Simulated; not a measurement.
# As2C6N6, a composed functional: a self-consistent calculation at fixed positions

Program: an electronic-structure code (development build), plane waves with its own PAW datasets. The cell is a slab in vacuum. It was generated, and needn't be a real material.

## Input

Lengths are in Å, energies in eV and positions fractional. Keys for the starting density, mixing and convergence are left out.

```yaml
crystal:
  lattice:
    - [11.38101, 0.0, 0.0]
    - [-1.194659, -5.506812, 0.0]
    - [0.0, 0.0, 20.96705325]
  atoms:
    - { symbol: As, position: [0.798787, 0.106408, 0.43163102] }
    - { symbol: As, position: [0.288101, 0.996778, 0.4107565] }
    - { symbol: C, position: [0.775234, 0.830732, 0.48366437] }
    - { symbol: C, position: [0.441807, 0.023168, 0.44687775] }
    - { symbol: "N", position: [0.355831, 0.430614, 0.59460207] }
    - { symbol: "N", position: [0.167501, 0.841748, 0.54017862] }
    - { symbol: C, position: [0.019433, 0.336933, 0.57626977] }
    - { symbol: C, position: [0.296624, 0.319732, 0.42302601] }
    - { symbol: "N", position: [0.96791, 0.247638, 0.53356809] }
    - { symbol: "N", position: [0.298547, 0.517991, 0.42808527] }
    - { symbol: "N", position: [0.743217, 0.651402, 0.51802643] }
    - { symbol: "N", position: [0.545247, 0.05971, 0.46168509] }
    - { symbol: C, position: [0.943925, 0.022621, 0.40539793] }
    - { symbol: C, position: [0.224124, 0.92177, 0.49500093] }
kpoints:
  mp_grid: { grid: [2, 3, 1], shift: [0.5, 0.5, 0.0] }
magnetization:
  spin_polarized: false
scf:
  occupations: { method: fermi_dirac }
  lower_state_search: "off"
hamiltonian:
  pseudopotentials: { kind: paw }
  xc: { exchange: { pbe: 0.27, b88: 0.73 }, correlation: pbe }
efield:
  axis: 3
  dipole_correction: true
basis:
  ecutwfc: 420
```

## Result

- Free energy: -13519.3894 eV per cell, -965.6707 eV per atom (its zero depends on the PAW datasets)
- Energy extrapolated to zero smearing: -13519.1294 eV per cell
- Valence electrons: 84
- k-points at the start of the run: 3
- Spin: not polarised

Electrons near each atom are the smooth valence density's integral over a sphere (radii in Å: As 1.40, C 1.06, N 1.02). The spheres may overlap, only waves up to 11 Å⁻¹ are summed, and the values aren't ionic charges.

| Atom | Electrons |
|---|---|
| As 1 | 14.30 |
| As 2 | 14.70 |
| C 3 | 4.44 |
| C 4 | 4.60 |
| N 5 | 3.98 |
| N 6 | 5.13 |
| C 7 | 4.51 |
| C 8 | 4.96 |
| N 9 | 5.31 |
| N 10 | 5.36 |
| N 11 | 5.00 |
| N 12 | 5.14 |
| C 13 | 3.22 |
| C 14 | 4.62 |

Long-wave Fourier components of the smooth valence density, as its integral over the cell times exp(-iG·r), in electrons:

| h k l | d, Å | Re | Im |
|---|---|---|---|
| 0 0 1 | 20.967 | -75.9 | -15.6 |
| 1 0 0 | 11.122 | 2.88 | -9.80 |
| 0 0 2 | 10.483 | 54.4 | 26.5 |
| 1 0 1 | 9.825 | -4.69 | 10.4 |
| 1 0 -1 | 9.825 | -0.94 | 4.37 |
| 1 0 2 | 7.629 | 5.38 | -7.12 |
| 1 0 -2 | 7.629 | -0.08 | 4.85 |
| 0 0 3 | 6.989 | -26.4 | -29.9 |
| 1 0 3 | 5.918 | -4.43 | 2.36 |
| 1 0 -3 | 5.918 | -0.44 | -15.0 |
| 2 0 0 | 5.561 | -26.3 | 20.4 |
| 0 1 0 | 5.507 | 26.6 | -10.0 |
| 1 -1 0 | 5.412 | -2.80 | 4.96 |
| 2 0 1 | 5.375 | 31.8 | -5.98 |

This state isn't known to be the ground state.
